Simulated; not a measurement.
# RuHf, PBE: a self-consistent calculation at fixed positions

Program: an electronic-structure code (development build), plane waves with its own PAW datasets. The cell matches entry 1523508 of the Crystallography Open Database, at 1.007 times its volume per atom.

## Input

Lengths are in Å, energies in eV and positions fractional. Keys for the starting density, mixing and convergence are left out.

```yaml
crystal:
  lattice:
    - [3.23223, 0.0, 0.0]
    - [0.0, 3.23223, 0.0]
    - [0.0, 0.0, 3.23223]
  atoms:
    - { symbol: Ru, position: [0.5, 0.5, 0.5] }
    - { symbol: Hf, position: [0.0, 0.0, 0.0] }
kpoints:
  mp_grid: { grid: [6, 6, 6], shift: [0.5, 0.5, 0.5] }
magnetization:
  spin_polarized: false
scf:
  occupations: { method: fermi_dirac }
  lower_state_search: "off"
hamiltonian:
  pseudopotentials: { kind: paw }
  xc: pbe
basis:
  ecutwfc: 420
```

## Result

- Free energy: -21601.5998 eV per cell, -10800.7999 eV per atom (its zero depends on the PAW datasets)
- Energy extrapolated to zero smearing: -21601.5871 eV per cell
- Valence electrons: 42
- k-points at the start of the run: 10
- Spin: not polarised

Electrons near each atom are the smooth valence density's integral over a sphere (radii in Å: Ru 1.40, Hf 1.40). The spheres may overlap, only waves up to 11 Å⁻¹ are summed, and the values aren't ionic charges.

| Atom | Electrons |
|---|---|
| Ru 1 | 15.30 |
| Hf 2 | 24.15 |

Long-wave Fourier components of the smooth valence density, as its integral over the cell times exp(-iG·r), in electrons:

| h k l | d, Å | Re | Im |
|---|---|---|---|
| 0 0 1 | 3.232 | 7.89 | 0.00 |
| 0 1 0 | 3.232 | 7.89 | 0.00 |
| 1 0 0 | 3.232 | 7.89 | 0.00 |
| 0 1 1 | 2.285 | 21.0 | 0.00 |
| 0 1 -1 | 2.285 | 21.0 | 0.00 |
| 1 0 1 | 2.285 | 21.0 | 0.00 |
| 1 0 -1 | 2.285 | 21.0 | 0.00 |
| 1 1 0 | 2.285 | 21.0 | 0.00 |
| 1 -1 0 | 2.285 | 21.0 | 0.00 |
| 1 1 1 | 1.866 | 6.12 | 0.00 |
| 1 1 -1 | 1.866 | 6.12 | 0.00 |
| 1 -1 1 | 1.866 | 6.12 | 0.00 |
| 1 -1 -1 | 1.866 | 6.12 | 0.00 |
| 0 0 2 | 1.616 | 12.7 | 0.00 |

This state isn't known to be the ground state.
